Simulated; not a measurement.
# Fe2O2Cl2, LDA with spin-orbit coupling: a self-consistent calculation at fixed positions

Program: an electronic-structure code (development build), plane waves with its own PAW datasets. The cell is a known structure type with other elements put in, at an estimated volume. It was generated, and needn't be a real material.

## Input

Lengths are in Å, energies in eV and positions fractional. Keys for the starting density, mixing and convergence are left out.

```yaml
crystal:
  lattice:
    - [3.51026991, 0.0, 0.0]
    - [0.0, 3.51026991, 0.0]
    - [0.0, 0.0, 5.93319262]
  atoms:
    - { symbol: Fe, position: [0.0, 0.5, 0.18], spin: 4, spin_axis: [0.0, 0.0, 1.0] }
    - { symbol: Fe, position: [0.5, 0.0, 0.82], spin: -4, spin_axis: [0.0, 0.0, 1.0] }
    - { symbol: O, position: [0.0, 0.0, 0.0] }
    - { symbol: O, position: [0.5, 0.5, 0.0] }
    - { symbol: Cl, position: [0.0, 0.5, 0.64] }
    - { symbol: Cl, position: [0.5, 0.0, 0.36] }
kpoints:
  mp_grid: { grid: [5, 5, 3], shift: [0.0, 0.0, 0.5] }
magnetization:
  noncollinear: true
  spin_orbit: true
scf:
  occupations: { method: fermi_dirac }
hamiltonian:
  pseudopotentials: { kind: paw_fr }
  xc: lda
basis:
  ecutwfc: 420
```

## Result

- Free energy: -12037.2705 eV per cell, -2006.2117 eV per atom (its zero depends on the PAW datasets)
- Energy extrapolated to zero smearing: -12037.2214 eV per cell
- Valence electrons: 58
- k-points at the start of the run: 13
- Spin: spinor wavefunctions
- Total spin moment of the cell: about (0.0, 0.0, 0.0) μB

Electrons near each atom are the smooth valence density's integral over a sphere (radii in Å: Fe 1.40, O 0.95, Cl 1.28). The spheres may overlap, only waves up to 11 Å⁻¹ are summed, and the values aren't ionic charges. The spin moments are the program's own, under a smooth weight round each atom that overlaps its neighbours', so an atom can show some of a neighbour's spin and they needn't add up to the total.

| Atom | Electrons | Spin moment (x, y, z), μB |
|---|---|---|
| Fe 1 | 15.47 | 0.00, 0.00, 3.46 |
| Fe 2 | 15.47 | 0.00, 0.00, -3.46 |
| O 3 | 5.62 | 0.00, 0.00, 0.00 |
| O 4 | 5.62 | 0.00, 0.00, 0.00 |
| Cl 5 | 6.22 | 0.00, 0.00, -0.09 |
| Cl 6 | 6.22 | 0.00, 0.00, 0.09 |

Long-wave Fourier components of the smooth valence density, as its integral over the cell times exp(-iG·r), in electrons:

| h k l | d, Å | Re | Im |
|---|---|---|---|
| 0 0 1 | 5.933 | 15.9 | 0.00 |
| 0 1 1 | 3.021 | 0.00 | 15.0 |
| 0 1 -1 | 3.021 | 0.00 | -15.0 |
| 1 0 1 | 3.021 | 0.00 | -15.0 |
| 1 0 -1 | 3.021 | 0.00 | 15.0 |
| 0 0 2 | 2.967 | -6.67 | 0.00 |
| 1 1 0 | 2.482 | -17.3 | 0.00 |
| 1 -1 0 | 2.482 | -17.3 | 0.00 |
| 1 1 1 | 2.290 | 1.71 | 0.00 |
| 1 1 -1 | 2.290 | 1.71 | 0.00 |
| 1 -1 1 | 2.290 | 1.71 | 0.00 |
| 1 -1 -1 | 2.290 | 1.71 | 0.00 |
| 0 1 2 | 2.266 | 0.00 | 18.5 |
| 0 1 -2 | 2.266 | 0.00 | -18.5 |

This state isn't known to be the ground state.
